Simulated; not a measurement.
# Ag2O2S2La2, PBE: a self-consistent calculation at fixed positions

Program: an electronic-structure code (development build), plane waves with its own PAW datasets. The cell matches entry 2105344 of the Crystallography Open Database, at 1.030 times its volume per atom.

## Input

Lengths are in Å, energies in eV and positions fractional. Keys for the starting density, mixing and convergence are left out.

```yaml
crystal:
  lattice:
    - [4.089484, 0.0, 0.0]
    - [0.0, 4.089484, 0.0]
    - [0.0, 0.0, 9.127123]
  atoms:
    - { symbol: Ag, position: [0.75, 0.25, 0.5] }
    - { symbol: Ag, position: [0.25, 0.75, 0.5] }
    - { symbol: O, position: [0.75, 0.25, 0.0] }
    - { symbol: O, position: [0.25, 0.75, 0.0] }
    - { symbol: S, position: [0.25, 0.25, 0.6929] }
    - { symbol: S, position: [0.75, 0.75, 0.3071] }
    - { symbol: La, position: [0.25, 0.25, 0.1356] }
    - { symbol: La, position: [0.75, 0.75, 0.8644] }
kpoints:
  mp_grid: { grid: [5, 5, 2], shift: [0.5, 0.5, 0.0] }
magnetization:
  spin_polarized: false
scf:
  occupations: { method: fermi_dirac }
  lower_state_search: "off"
hamiltonian:
  pseudopotentials: { kind: paw }
  xc: pbe
basis:
  ecutwfc: 420
```

## Result

- Free energy: -30631.3228 eV per cell, -3828.9153 eV per atom (its zero depends on the PAW datasets)
- Energy extrapolated to zero smearing: -30631.3228 eV per cell
- Valence electrons: 84
- k-points at the start of the run: 12
- Spin: not polarised

Electrons near each atom are the smooth valence density's integral over a sphere (radii in Å: Ag 1.40, O 0.95, S 1.32, La 1.40). The spheres may overlap, only waves up to 11 Å⁻¹ are summed, and the values aren't ionic charges.

| Atom | Electrons |
|---|---|
| Ag 1 | 18.04 |
| Ag 2 | 18.04 |
| O 3 | 5.70 |
| O 4 | 5.70 |
| S 5 | 5.29 |
| S 6 | 5.29 |
| La 7 | 8.24 |
| La 8 | 8.24 |

Long-wave Fourier components of the smooth valence density, as its integral over the cell times exp(-iG·r), in electrons:

| h k l | d, Å | Re | Im |
|---|---|---|---|
| 0 0 1 | 9.127 | -15.6 | 0.00 |
| 0 0 2 | 4.564 | 34.1 | 0.00 |
| 0 1 1 | 3.732 | -1.51 | 0.00 |
| 0 1 -1 | 3.732 | 1.51 | 0.00 |
| 1 0 1 | 3.732 | -1.51 | 0.00 |
| 1 0 -1 | 3.732 | 1.51 | 0.00 |
| 0 1 2 | 3.046 | -11.8 | 0.00 |
| 0 1 -2 | 3.046 | 11.8 | 0.00 |
| 1 0 2 | 3.046 | -11.8 | 0.00 |
| 1 0 -2 | 3.046 | 11.8 | 0.00 |
| 0 0 3 | 3.042 | -18.5 | 0.00 |
| 1 1 0 | 2.892 | 21.1 | 0.00 |
| 1 -1 0 | 2.892 | -21.1 | 0.00 |
| 1 1 1 | 2.757 | -18.1 | 0.00 |

This state isn't known to be the ground state.
